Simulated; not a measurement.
# P4Sm2Co2, r2SCAN: a self-consistent calculation at fixed positions

Program: an electronic-structure code (development build), plane waves with its own PAW datasets. The cell is a known structure type with other elements put in, at an estimated volume. It was generated, and needn't be a real material.

## Input

Lengths are in Å, energies in eV and positions fractional. Keys for the starting density, mixing and convergence are left out.

```yaml
crystal:
  lattice:
    - [4.11953, 0.0, 0.0]
    - [2.059765, -8.299206, 0.0]
    - [0.0, 0.0, -4.049189]
  atoms:
    - { symbol: P, position: [0.2638, 0.4724, 0.25] }
    - { symbol: P, position: [0.7362, 0.5276, 0.75] }
    - { symbol: Sm, position: [0.1117, 0.7766, 0.75] }
    - { symbol: Sm, position: [0.8883, 0.2234, 0.25] }
    - { symbol: P, position: [0.4456, 0.1088, 0.75] }
    - { symbol: P, position: [0.5544, 0.8912, 0.25] }
    - { symbol: Co, position: [0.6827, 0.6346, 0.25] }
    - { symbol: Co, position: [0.3173, 0.3654, 0.75] }
kpoints:
  mp_grid: { grid: [5, 2, 5], shift: [0.5, 0.5, 0.0] }
magnetization:
  spin_polarized: false
scf:
  occupations: { method: fermi_dirac }
hamiltonian:
  pseudopotentials: { kind: paw }
  xc: r2scan
basis:
  ecutwfc: 500
```

## Result

- Free energy: -29813.0147 eV per cell, -3726.6268 eV per atom (its zero depends on the PAW datasets)
- Energy extrapolated to zero smearing: -29812.8506 eV per cell
- Valence electrons: 86
- k-points at the start of the run: 25 (the crystal's symmetry wasn't imposed)
- Spin: not polarised

Electrons near each atom are the smooth valence density's integral over a sphere (radii in Å: P 1.39, Sm 1.40, Co 1.39). The spheres may overlap, only waves up to 11 Å⁻¹ are summed, and the values aren't ionic charges.

| Atom | Electrons |
|---|---|
| P 1 | 4.85 |
| P 2 | 4.85 |
| Sm 3 | 13.73 |
| Sm 4 | 13.73 |
| P 5 | 4.64 |
| P 6 | 4.64 |
| Co 7 | 17.37 |
| Co 8 | 17.37 |

Long-wave Fourier components of the smooth valence density, as its integral over the cell times exp(-iG·r), in electrons:

| h k l | d, Å | Re | Im |
|---|---|---|---|
| 0 1 0 | 8.299 | -18.6 | 0.00 |
| 0 2 0 | 4.150 | -18.0 | 0.00 |
| 1 0 0 | 3.998 | -0.85 | -0.01 |
| 1 1 0 | 3.998 | -0.85 | -0.01 |
| 0 1 1 | 3.639 | 2.90 | 0.00 |
| 0 1 -1 | 3.639 | -2.91 | 0.00 |
| 1 2 0 | 3.304 | 14.6 | 0.01 |
| 1 -1 0 | 3.304 | 14.6 | 0.00 |
| 0 2 1 | 2.898 | -25.7 | 0.00 |
| 0 2 -1 | 2.898 | 25.7 | 0.00 |
| 1 0 1 | 2.845 | 30.9 | 0.00 |
| 1 0 -1 | 2.845 | -30.9 | 0.01 |
| 1 1 1 | 2.845 | -30.9 | 0.01 |
| 1 1 -1 | 2.845 | 30.9 | 0.00 |

This state isn't known to be the ground state.
